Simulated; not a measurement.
# Fe2F6, PBE: a self-consistent calculation at fixed positions

Program: an electronic-structure code (development build), plane waves with its own PAW datasets. The cell matches entry 2100653 of the Crystallography Open Database, at 0.984 times its volume per atom.

## Input

Lengths are in Å, energies in eV and positions fractional. Keys for the starting density, mixing and convergence are left out.

```yaml
crystal:
  lattice:
    - [4.936212, 0.0, 0.0]
    - [-2.468106, 1.424964, 4.448319]
    - [2.468106, -4.274892, 0.0]
  atoms:
    - { symbol: Fe, position: [0.0, 0.0, 0.0] }
    - { symbol: Fe, position: [0.5, 0.5, 0.5] }
    - { symbol: F, position: [0.1244, 0.25, 0.75] }
    - { symbol: F, position: [0.75, 0.25, 0.3756] }
    - { symbol: F, position: [0.3756, 0.25, 0.1244] }
    - { symbol: F, position: [0.8756, 0.75, 0.25] }
    - { symbol: F, position: [0.25, 0.75, 0.6244] }
    - { symbol: F, position: [0.6244, 0.75, 0.8756] }
kpoints:
  mp_grid: { grid: [5, 4, 5], shift: [0.5, 0.5, 0.5] }
magnetization:
  spin_polarized: false
scf:
  occupations: { method: methfessel_paxton, width: 0.0843 }
  lower_state_search: "off"
hamiltonian:
  pseudopotentials: { kind: paw }
  xc: pbe
basis:
  ecutwfc: 420
```

## Result

- Free energy: -13809.0356 eV per cell, -1726.1294 eV per atom (its zero depends on the PAW datasets)
- Energy extrapolated to zero smearing: -13809.0325 eV per cell
- Valence electrons: 74
- k-points at the start of the run: 30
- Spin: not polarised

Electrons near each atom are the smooth valence density's integral over a sphere (radii in Å: Fe 1.40, F 0.96). The spheres may overlap, only waves up to 11 Å⁻¹ are summed, and the values aren't ionic charges.

| Atom | Electrons |
|---|---|
| Fe 1 | 16.42 |
| Fe 2 | 16.42 |
| F 3 | 6.69 |
| F 4 | 6.69 |
| F 5 | 6.69 |
| F 6 | 6.69 |
| F 7 | 6.69 |
| F 8 | 6.69 |

Long-wave Fourier components of the smooth valence density, as its integral over the cell times exp(-iG·r), in electrons:

| h k l | d, Å | Re | Im |
|---|---|---|---|
| 0 1 -1 | 3.599 | 29.2 | 0.00 |
| 1 0 1 | 3.599 | 29.2 | 0.00 |
| 1 -1 0 | 3.599 | 29.2 | 0.00 |
| 1 -2 1 | 2.630 | 16.6 | 0.00 |
| 0 1 1 | 2.630 | 16.6 | 0.00 |
| 1 1 0 | 2.630 | 16.6 | 0.00 |
| 1 0 -1 | 2.468 | 6.34 | 0.00 |
| 1 -1 2 | 2.468 | 6.34 | 0.00 |
| 2 -1 1 | 2.468 | 6.34 | 0.00 |
| 0 2 0 | 2.224 | -7.91 | 0.00 |
| 1 0 2 | 2.158 | -20.7 | 0.00 |
| 1 1 -1 | 2.158 | -20.7 | 0.00 |
| 1 -2 2 | 2.158 | 20.7 | 0.00 |
| 1 -1 -1 | 2.158 | 20.7 | 0.00 |

This state isn't known to be the ground state.
